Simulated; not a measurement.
# CrH2, r2SCAN: a self-consistent calculation at fixed positions

Program: an electronic-structure code (development build), plane waves with its own PAW datasets. The cell is a crystal's, with a point defect. It was generated, and needn't be a real material.

## Input

Lengths are in Å, energies in eV and positions fractional. Keys for the starting density, mixing and convergence are left out.

```yaml
crystal:
  lattice:
    - [0.004951, 1.933171, 1.946088]
    - [1.944563, -0.011209, 1.962248]
    - [1.957263, 1.962031, -0.023908]
  atoms:
    - { symbol: Cr, position: [0.219745, 0.239717, 0.260032] }
    - { symbol: H, position: [0.790395, 0.724378, 0.760241] }
    - { symbol: H, position: [0.984924, 0.013548, 0.03143] }
kpoints:
  mp_grid: { grid: [8, 8, 8], shift: [0.0, 0.0, 0.0] }
magnetization:
  spin_polarized: false
scf:
  occupations: { method: fermi_dirac }
  lower_state_search: "off"
hamiltonian:
  pseudopotentials: { kind: paw }
  xc: r2scan
basis:
  ecutwfc: 500
```

## Result

- Free energy: -3413.4163 eV per cell, -1137.8054 eV per atom (its zero depends on the PAW datasets)
- Energy extrapolated to zero smearing: -3413.3951 eV per cell
- Valence electrons: 16
- k-points at the start of the run: 260
- Spin: not polarised

Electrons near each atom are the smooth valence density's integral over a sphere (radii in Å: Cr 1.40, H 0.66). The spheres may overlap, only waves up to 11 Å⁻¹ are summed, and the values aren't ionic charges.

| Atom | Electrons |
|---|---|
| Cr 1 | 14.33 |
| H 2 | 0.70 |
| H 3 | 0.86 |

Long-wave Fourier components of the smooth valence density, as the integral over the cell of the density times exp(-iG·r), in electrons:

| h k l | d, Å | Re | Im |
|---|---|---|---|
| 0 0 1 | 2.284 | 0.05 | -7.17 |
| 0 1 0 | 2.264 | 0.90 | -7.06 |
| 1 1 1 | 2.247 | -1.04 | 6.71 |
| 1 0 0 | 2.239 | 2.02 | -6.77 |
| 1 1 0 | 1.966 | -6.19 | -1.59 |
| 1 0 1 | 1.953 | -6.28 | -0.74 |
| 0 1 1 | 1.948 | -6.35 | -0.18 |
| 0 1 -1 | 1.400 | 4.36 | 0.58 |
| 1 0 -1 | 1.387 | 4.18 | 1.00 |
| 1 1 2 | 1.385 | 4.26 | 0.34 |
| 1 2 1 | 1.381 | 4.15 | 0.89 |
| 1 -1 0 | 1.373 | 4.18 | 0.43 |
| 2 1 1 | 1.371 | 3.92 | 1.29 |
| 1 1 -1 | 1.193 | 1.03 | -2.50 |

This state isn't known to be the ground state. Spin polarisation was switched off, and a magnetic state may lie much lower.
